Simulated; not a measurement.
# GeRu, PBE: a self-consistent calculation at fixed positions

Program: an electronic-structure code (development build), plane waves with its own PAW datasets. The cell is a known structure type with other elements put in, then strained and with its atoms displaced. It was generated, and needn't be a real material.

## Input

Lengths are in Å, energies in eV and positions fractional. Keys for the starting density, mixing and convergence are left out.

```yaml
crystal:
  lattice:
    - [3.0902, -0.015279, 0.058937]
    - [-0.015279, 3.085074, 0.048935]
    - [0.058937, 0.048935, 3.005954]
  atoms:
    - { symbol: Ge, position: [0.992192, 0.008384, 0.962802] }
    - { symbol: Ru, position: [0.500577, 0.48273, 0.507009] }
kpoints:
  mp_grid: { grid: [6, 6, 6], shift: [0.5, 0.5, 0.5] }
magnetization:
  spin_polarized: false
scf:
  occupations: { method: fermi_dirac }
  lower_state_search: "off"
hamiltonian:
  pseudopotentials: { kind: paw }
  xc: pbe
basis:
  ecutwfc: 420
```

## Result

- Free energy: -10174.0257 eV per cell, -5087.0128 eV per atom (its zero depends on the PAW datasets)
- Energy extrapolated to zero smearing: -10174.0113 eV per cell
- Valence electrons: 30
- k-points at the start of the run: 108
- Spin: not polarised

Electrons near each atom are the smooth valence density's integral over a sphere (radii in Å: Ge 1.40, Ru 1.40). The spheres may overlap, only waves up to 11 Å⁻¹ are summed, and the values aren't ionic charges.

| Atom | Electrons |
|---|---|
| Ge 1 | 13.29 |
| Ru 2 | 15.27 |

Long-wave Fourier components of the smooth valence density, as the integral over the cell of the density times exp(-iG·r), in electrons:

| h k l | d, Å | Re | Im |
|---|---|---|---|
| 1 0 0 | 3.088 | -0.15 | 0.52 |
| 0 1 0 | 3.084 | -0.08 | -1.61 |
| 0 0 1 | 3.003 | -0.28 | 2.69 |
| 1 0 1 | 2.196 | 14.2 | 1.86 |
| 1 -1 0 | 2.194 | 14.4 | 0.04 |
| 0 1 1 | 2.187 | 14.3 | 1.83 |
| 1 1 0 | 2.170 | 14.3 | 0.66 |
| 0 1 -1 | 2.117 | 13.5 | -1.18 |
| 1 0 -1 | 2.112 | 13.7 | -1.14 |
| 1 1 1 | 1.802 | 1.74 | 1.23 |
| 1 -1 1 | 1.776 | 1.64 | 2.89 |
| 1 -1 -1 | 1.768 | 1.92 | -0.55 |
| 1 1 -1 | 1.719 | 1.91 | -2.14 |
| 2 0 0 | 1.544 | 9.07 | 0.54 |

This state isn't known to be the ground state.
